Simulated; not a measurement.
# Ba4Si8, PBE with spin-orbit coupling: a self-consistent calculation at fixed positions

Program: an electronic-structure code (development build), plane waves with its own PAW datasets. The cell is a known structure type with other elements put in, then strained and with its atoms displaced. It was generated, and needn't be a real material.

## Input

Lengths are in Å, energies in eV and positions fractional. Keys for the starting density, mixing and convergence are left out.

```yaml
crystal:
  lattice:
    - [7.379004, -0.10574, 0.079221]
    - [-0.063374, 4.372052, -0.030302]
    - [0.095024, -0.060645, 9.093245]
  atoms:
    - { symbol: Ba, position: [0.250536, 0.243436, 0.095273] }
    - { symbol: Ba, position: [0.204923, 0.726418, 0.626321] }
    - { symbol: Ba, position: [0.734512, 0.284051, 0.384473] }
    - { symbol: Ba, position: [0.761471, 0.749112, 0.887235] }
    - { symbol: Si, position: [0.148413, 0.24924, 0.418196] }
    - { symbol: Si, position: [0.376066, 0.72477, 0.943259] }
    - { symbol: Si, position: [0.651107, 0.22317, 0.082301] }
    - { symbol: Si, position: [0.855884, 0.747342, 0.57279] }
    - { symbol: Si, position: [0.017044, 0.239615, 0.848941] }
    - { symbol: Si, position: [0.489512, 0.756312, 0.311881] }
    - { symbol: Si, position: [0.515293, 0.193128, 0.665194] }
    - { symbol: Si, position: [0.984197, 0.772135, 0.168976] }
kpoints:
  mp_grid: { grid: [3, 4, 2], shift: [0.5, 0.5, 0.5] }
magnetization:
  noncollinear: true
  spin_orbit: true
scf:
  occupations: { method: fermi_dirac }
hamiltonian:
  pseudopotentials: { kind: paw_fr }
  xc: pbe
basis:
  ecutwfc: 420
```

## Result

- Free energy: -28892.6066 eV per cell, -2407.7172 eV per atom (its zero depends on the PAW datasets)
- Energy extrapolated to zero smearing: -28892.4570 eV per cell
- Valence electrons: 72
- k-points at the start of the run: 12
- Spin: spinor wavefunctions, with every site's spin moment under 0.01 μB

Electrons near each atom are the smooth valence density's integral over a sphere (radii in Å: Ba 1.40, Si 1.40). The spheres may overlap, only waves up to 11 Å⁻¹ are summed, and the values aren't ionic charges.

| Atom | Electrons |
|---|---|
| Ba 1 | 7.68 |
| Ba 2 | 7.60 |
| Ba 3 | 7.62 |
| Ba 4 | 7.63 |
| Si 5 | 2.96 |
| Si 6 | 3.09 |
| Si 7 | 3.04 |
| Si 8 | 3.12 |
| Si 9 | 3.02 |
| Si 10 | 2.88 |
| Si 11 | 2.82 |
| Si 12 | 2.88 |

Long-wave Fourier components of the smooth valence density, as its integral over the cell times exp(-iG·r), in electrons:

| h k l | d, Å | Re | Im |
|---|---|---|---|
| 0 0 1 | 9.091 | 1.98 | 0.09 |
| 1 0 0 | 7.375 | 1.82 | 0.65 |
| 1 0 1 | 5.787 | -0.63 | 1.33 |
| 1 0 -1 | 5.670 | -2.13 | -3.37 |
| 0 0 2 | 4.545 | 4.58 | -0.20 |
| 0 1 0 | 4.370 | -0.59 | 0.18 |
| 0 1 -1 | 3.959 | 11.7 | -0.24 |
| 0 1 1 | 3.919 | -8.81 | 0.04 |
| 1 0 2 | 3.906 | -14.3 | -1.48 |
| 1 0 -2 | 3.834 | 14.7 | 0.41 |
| 1 -1 0 | 3.808 | 0.24 | -1.99 |
| 1 1 0 | 3.714 | -1.02 | 1.73 |
| 2 0 0 | 3.688 | -12.9 | -2.78 |
| 1 -1 1 | 3.541 | 9.69 | 1.81 |

This state isn't known to be the ground state.
